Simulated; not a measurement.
# Mo2Sb2Co2, r2SCAN: a self-consistent calculation at fixed positions

Program: an electronic-structure code (development build), plane waves with its own PAW datasets. The cell is a known structure type with other elements put in, then strained and with its atoms displaced. It was generated, and needn't be a real material.

## Input

Lengths are in Å, energies in eV and positions fractional. Keys for the starting density, mixing and convergence are left out.

```yaml
crystal:
  lattice:
    - [5.080606, 0.043183, -0.040844]
    - [0.041608, 4.934344, -0.041493]
    - [-0.068888, -0.072632, 8.572697]
  atoms:
    - { symbol: Mo, position: [0.987843, 0.003505, 0.558443] }
    - { symbol: Mo, position: [0.439604, 0.559908, 0.423648] }
    - { symbol: Sb, position: [0.995311, 0.018391, 0.009568] }
    - { symbol: Sb, position: [0.44435, 0.514297, 0.971442] }
    - { symbol: Co, position: [0.966122, 0.465766, 0.270795] }
    - { symbol: Co, position: [0.500981, 0.963477, 0.743459] }
kpoints:
  mp_grid: { grid: [4, 4, 2], shift: [0.5, 0.0, 0.5] }
magnetization:
  spin_polarized: false
scf:
  occupations: { method: fermi_dirac }
  lower_state_search: "off"
hamiltonian:
  pseudopotentials: { kind: paw }
  xc: r2scan
basis:
  ecutwfc: 500
```

## Result

- Free energy: -33179.1618 eV per cell, -5529.8603 eV per atom (its zero depends on the PAW datasets)
- Energy extrapolated to zero smearing: -33178.9333 eV per cell
- Valence electrons: 92
- k-points at the start of the run: 16
- Spin: not polarised

Electrons near each atom are the smooth valence density's integral over a sphere (radii in Å: Mo 1.40, Sb 1.40, Co 1.39). The spheres may overlap, only waves up to 11 Å⁻¹ are summed, and the values aren't ionic charges.

| Atom | Electrons |
|---|---|
| Mo 1 | 11.91 |
| Mo 2 | 11.93 |
| Sb 3 | 12.78 |
| Sb 4 | 12.78 |
| Co 5 | 15.95 |
| Co 6 | 15.92 |

Long-wave Fourier components of the smooth valence density, as its integral over the cell times exp(-iG·r), in electrons:

| h k l | d, Å | Re | Im |
|---|---|---|---|
| 0 0 1 | 8.571 | 1.23 | 0.45 |
| 1 0 0 | 5.080 | 1.14 | -3.78 |
| 0 1 0 | 4.933 | 0.70 | 3.73 |
| 1 0 -1 | 4.401 | -3.16 | 22.0 |
| 1 0 1 | 4.340 | 0.09 | -24.4 |
| 0 1 -1 | 4.307 | 5.16 | -36.6 |
| 0 0 2 | 4.285 | 6.41 | 6.66 |
| 0 1 1 | 4.245 | -4.54 | 30.1 |
| 1 1 0 | 3.569 | 11.7 | -6.39 |
| 1 -1 0 | 3.510 | 7.16 | 15.7 |
| 1 1 -1 | 3.322 | 8.66 | 2.72 |
| 1 0 -2 | 3.301 | 0.11 | 4.64 |
| 1 1 1 | 3.268 | 2.47 | 1.23 |
| 0 1 -2 | 3.262 | 3.89 | 21.7 |

This state isn't known to be the ground state.
